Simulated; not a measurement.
# DyBi2Au4Br, a composed functional: a self-consistent calculation at fixed positions

Program: an electronic-structure code (development build), plane waves with its own PAW datasets. The cell is a known structure type with other elements put in, at an estimated volume. It was generated, and needn't be a real material.

## Input

Lengths are in Å, energies in eV and positions fractional. Keys for the starting density, mixing and convergence are left out.

```yaml
crystal:
  lattice:
    - [4.260921, 0.0, 0.0]
    - [0.0, 4.260921, 0.0]
    - [0.0, 0.0, 10.001636]
  atoms:
    - { symbol: Dy, position: [0.0, 0.0, 0.0] }
    - { symbol: Bi, position: [0.5, 0.5, 0.7242] }
    - { symbol: Bi, position: [0.5, 0.5, 0.2758] }
    - { symbol: Au, position: [0.5, 0.0, 0.839] }
    - { symbol: Au, position: [0.0, 0.5, 0.839] }
    - { symbol: Au, position: [0.5, 0.0, 0.161] }
    - { symbol: Au, position: [0.0, 0.5, 0.161] }
    - { symbol: Br, position: [0.0, 0.0, 0.5] }
kpoints:
  mp_grid: { grid: [4, 4, 2], shift: [0.0, 0.0, 0.0] }
magnetization:
  spin_polarized: false
scf:
  occupations: { method: cold, width: 0.0559 }
hamiltonian:
  pseudopotentials: { kind: paw }
  xc: { exchange: r2scan, correlation: pbesol }
basis:
  ecutwfc: 500
```

## Result

- Free energy: -90979.3355 eV per cell, -11372.4169 eV per atom (its zero depends on the PAW datasets)
- Energy extrapolated to zero smearing: -90979.3324 eV per cell
- Valence electrons: 133
- k-points at the start of the run: 20 (the crystal's symmetry wasn't imposed)
- Spin: not polarised

Electrons near each atom are the smooth valence density's integral over a sphere (radii in Å: Dy 1.40, Bi 1.40, Au 1.40, Br 1.40). The spheres may overlap, only waves up to 11 Å⁻¹ are summed, and the values aren't ionic charges.

| Atom | Electrons |
|---|---|
| Dy 1 | 18.40 |
| Bi 2 | 13.44 |
| Bi 3 | 13.44 |
| Au 4 | 18.42 |
| Au 5 | 18.42 |
| Au 6 | 18.42 |
| Au 7 | 18.42 |
| Br 8 | 6.07 |

Long-wave Fourier components of the smooth valence density, as its integral over the cell times exp(-iG·r), in electrons:

| h k l | d, Å | Re | Im |
|---|---|---|---|
| 0 0 1 | 10.002 | 46.2 | 0.00 |
| 0 0 2 | 5.001 | -27.5 | 0.00 |
| 0 1 0 | 4.261 | -1.00 | 0.00 |
| 1 0 0 | 4.261 | -1.00 | 0.00 |
| 0 1 1 | 3.920 | 13.7 | 0.00 |
| 0 1 -1 | 3.920 | 13.7 | 0.00 |
| 1 0 1 | 3.920 | 13.7 | 0.00 |
| 1 0 -1 | 3.920 | 13.7 | 0.00 |
| 0 0 3 | 3.334 | -32.5 | 0.00 |
| 0 1 2 | 3.243 | 32.8 | 0.00 |
| 0 1 -2 | 3.243 | 32.8 | 0.00 |
| 1 0 2 | 3.243 | 32.8 | 0.00 |
| 1 0 -2 | 3.243 | 32.8 | 0.00 |
| 1 1 0 | 3.013 | -15.7 | 0.00 |

This state isn't known to be the ground state.
